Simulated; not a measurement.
# Nb4C2Se2, PBE0: a self-consistent calculation at fixed positions

Program: an electronic-structure code (development build), plane waves with its own PAW datasets. The cell is a known structure type with other elements put in, then strained and with its atoms displaced. It was generated, and needn't be a real material.

## Input

Lengths are in Å, energies in eV and positions fractional. Keys for the starting density, mixing and convergence are left out.

```yaml
crystal:
  lattice:
    - [1.708956, 2.86783, -0.015853]
    - [-1.669619, 2.845119, 0.011439]
    - [-0.095223, -0.008891, 11.591646]
  atoms:
    - { symbol: Nb, position: [0.330961, 0.252902, 0.095908] }
    - { symbol: Nb, position: [0.640922, 0.695284, 0.614944] }
    - { symbol: Nb, position: [0.411688, 0.311476, 0.396191] }
    - { symbol: Nb, position: [0.58923, 0.66354, 0.886795] }
    - { symbol: C, position: [0.077813, 0.955059, 0.011908] }
    - { symbol: C, position: [0.971884, 0.925432, 0.513702] }
    - { symbol: Se, position: [0.648295, 0.668281, 0.243439] }
    - { symbol: Se, position: [0.312541, 0.256401, 0.745962] }
kpoints:
  mp_grid: { grid: [4, 4, 1], shift: [0, 0, 0] }
magnetization:
  spin_polarized: false
scf:
  occupations: { method: fermi_dirac }
hamiltonian:
  pseudopotentials: { kind: paw }
  xc: pbe0
basis:
  ecutwfc: 420
```

## Result

The hybrid ran on the mesh above. Its free energy and density were then corrected to a 6×6×2 mesh, by adding the change that a PBE run showed between the two meshes.

- Free energy: -29659.6014 eV per cell, -3707.4502 eV per atom (its zero depends on the PAW datasets)
- Valence electrons: 92
- k-points at the start of the run: 10
- Spin: not polarised

Electrons near each atom are the smooth valence density's integral over a sphere (radii in Å: Nb 1.40, C 1.06, Se 1.40). The spheres may overlap, only waves up to 11 Å⁻¹ are summed, and the values aren't ionic charges.

| Atom | Electrons |
|---|---|
| Nb 1 | 11.97 |
| Nb 2 | 11.94 |
| Nb 3 | 11.49 |
| Nb 4 | 11.64 |
| C 5 | 4.11 |
| C 6 | 3.94 |
| Se 7 | 15.63 |
| Se 8 | 15.95 |

Long-wave Fourier components of the smooth valence density, as its integral over the cell times exp(-iG·r), in electrons:

| h k l | d, Å | Re | Im |
|---|---|---|---|
| 0 0 1 | 11.591 | 0.70 | 1.79 |
| 0 0 2 | 5.795 | -11.8 | -2.70 |
| 0 0 3 | 3.864 | 0.89 | -1.87 |
| 1 0 0 | 2.925 | -24.7 | -2.62 |
| 0 0 4 | 2.898 | 2.56 | 0.54 |
| 0 1 0 | 2.890 | -9.30 | -0.43 |
| 1 1 0 | 2.856 | -19.8 | -6.74 |
| 1 0 -1 | 2.846 | -7.07 | -5.14 |
| 1 0 1 | 2.826 | 7.65 | -2.93 |
| 0 1 1 | 2.813 | 5.81 | 1.99 |
| 0 1 -1 | 2.796 | -4.02 | -3.42 |
| 1 1 -1 | 2.774 | 0.14 | -1.50 |
| 1 1 1 | 2.772 | -1.76 | -9.03 |
| 1 0 -2 | 2.627 | 10.3 | 2.24 |

This state isn't known to be the ground state.
